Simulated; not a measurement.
# NPbCa3, LDA with spin-orbit coupling: a self-consistent calculation at fixed positions

Program: an electronic-structure code (development build), plane waves with its own PAW datasets. The cell is a known structure type with other elements put in, then strained and with its atoms displaced. It was generated, and needn't be a real material.

## Input

Lengths are in Å, energies in eV and positions fractional. Keys for the starting density, mixing and convergence are left out.

```yaml
crystal:
  lattice:
    - [4.880161, 0.067908, 0.048989]
    - [0.067908, 4.894641, -0.054597]
    - [0.048989, -0.054597, 4.614501]
  atoms:
    - { symbol: "N", position: [0.49199, 0.524294, 0.551052] }
    - { symbol: Pb, position: [0.981033, 0.998673, 0.972554] }
    - { symbol: Ca, position: [0.042012, 0.461063, 0.481189] }
    - { symbol: Ca, position: [0.538329, 0.991886, 0.550144] }
    - { symbol: Ca, position: [0.486557, 0.474312, 0.978592] }
kpoints:
  mp_grid: { grid: [4, 4, 4], shift: [0.5, 0.5, 0.0] }
magnetization:
  noncollinear: true
  spin_orbit: true
scf:
  occupations: { method: fermi_dirac }
hamiltonian:
  pseudopotentials: { kind: paw_fr }
  xc: lda
basis:
  ecutwfc: 420
```

## Result

- Free energy: -17334.7654 eV per cell, -3466.9531 eV per atom (its zero depends on the PAW datasets)
- Energy extrapolated to zero smearing: -17334.7227 eV per cell
- Valence electrons: 49
- k-points at the start of the run: 32
- Spin: spinor wavefunctions, with every site's spin moment under 0.01 μB

Electrons near each atom are the smooth valence density's integral over a sphere (radii in Å: N 1.02, Pb 1.40, Ca 1.40). The spheres may overlap, only waves up to 11 Å⁻¹ are summed, and the values aren't ionic charges.

| Atom | Electrons |
|---|---|
| N 1 | 4.81 |
| Pb 2 | 12.26 |
| Ca 3 | 8.62 |
| Ca 4 | 8.63 |
| Ca 5 | 8.89 |

Long-wave Fourier components of the smooth valence density, as its integral over the cell times exp(-iG·r), in electrons:

| h k l | d, Å | Re | Im |
|---|---|---|---|
| 0 1 0 | 4.892 | -1.01 | -1.90 |
| 1 0 0 | 4.878 | -1.48 | 0.24 |
| 0 0 1 | 4.613 | -0.94 | 5.71 |
| 1 1 0 | 3.504 | 6.32 | 3.57 |
| 1 -1 0 | 3.407 | 7.20 | 6.08 |
| 0 1 -1 | 3.396 | 6.40 | -2.35 |
| 1 0 1 | 3.388 | 4.97 | -2.29 |
| 0 1 1 | 3.318 | 5.60 | 1.68 |
| 1 0 -1 | 3.317 | 6.22 | 3.99 |
| 1 1 -1 | 2.792 | 19.4 | -0.49 |
| 1 1 1 | 2.788 | 18.3 | 3.32 |
| 1 -1 1 | 2.782 | 17.8 | -2.40 |
| 1 -1 -1 | 2.701 | 18.2 | -5.98 |
| 0 2 0 | 2.446 | 21.6 | 3.37 |

This state isn't known to be the ground state.
